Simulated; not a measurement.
# Mn2Sr2Fe2, r2SCAN: a self-consistent calculation at fixed positions

Program: an electronic-structure code (development build), plane waves with its own PAW datasets. The cell is a known structure type with other elements put in, at an estimated volume. It was generated, and needn't be a real material.

## Input

Lengths are in Å, energies in eV and positions fractional. Keys for the starting density, mixing and convergence are left out.

```yaml
crystal:
  lattice:
    - [4.31058, 0.0, 0.0]
    - [0.0, 4.31058, 0.0]
    - [0.0, 0.0, 7.17503]
  atoms:
    - { symbol: Mn, position: [0.75, 0.25, 0.5] }
    - { symbol: Mn, position: [0.25, 0.75, 0.5] }
    - { symbol: Sr, position: [0.25, 0.25, 0.1702] }
    - { symbol: Sr, position: [0.75, 0.75, 0.8298] }
    - { symbol: Fe, position: [0.25, 0.25, 0.7145] }
    - { symbol: Fe, position: [0.75, 0.75, 0.2855] }
kpoints:
  mp_grid: { grid: [4, 4, 3], shift: [0.5, 0.5, 0.5] }
magnetization:
  spin_polarized: false
scf:
  occupations: { method: gaussian, width: 0.1821 }
  lower_state_search: "off"
hamiltonian:
  pseudopotentials: { kind: paw }
  xc: r2scan
basis:
  ecutwfc: 500
```

## Result

- Free energy: -23880.6528 eV per cell, -3980.1088 eV per atom (its zero depends on the PAW datasets)
- Energy extrapolated to zero smearing: -23880.4500 eV per cell
- Valence electrons: 82
- k-points at the start of the run: 6
- Spin: not polarised

Electrons near each atom are the smooth valence density's integral over a sphere (radii in Å: Mn 1.40, Sr 1.40, Fe 1.40). The spheres may overlap, only waves up to 11 Å⁻¹ are summed, and the values aren't ionic charges.

| Atom | Electrons |
|---|---|
| Mn 1 | 14.21 |
| Mn 2 | 14.21 |
| Sr 3 | 8.11 |
| Sr 4 | 8.11 |
| Fe 5 | 15.43 |
| Fe 6 | 15.43 |

Long-wave Fourier components of the smooth valence density, as its integral over the cell times exp(-iG·r), in electrons:

| h k l | d, Å | Re | Im |
|---|---|---|---|
| 0 0 1 | 7.175 | -26.5 | 0.00 |
| 0 1 1 | 3.695 | 14.7 | 0.00 |
| 0 1 -1 | 3.695 | -14.7 | 0.00 |
| 1 0 1 | 3.695 | 14.7 | 0.00 |
| 1 0 -1 | 3.695 | -14.7 | 0.00 |
| 0 0 2 | 3.587 | -5.87 | 0.00 |
| 1 1 0 | 3.048 | -11.6 | 0.00 |
| 1 -1 0 | 3.048 | 11.6 | 0.00 |
| 1 1 1 | 2.805 | -19.1 | 0.00 |
| 1 1 -1 | 2.805 | -19.1 | 0.00 |
| 1 -1 1 | 2.805 | 19.1 | 0.00 |
| 1 -1 -1 | 2.805 | 19.1 | 0.00 |
| 0 1 2 | 2.757 | -16.4 | 0.00 |
| 0 1 -2 | 2.757 | 16.4 | 0.00 |

This state isn't known to be the ground state.
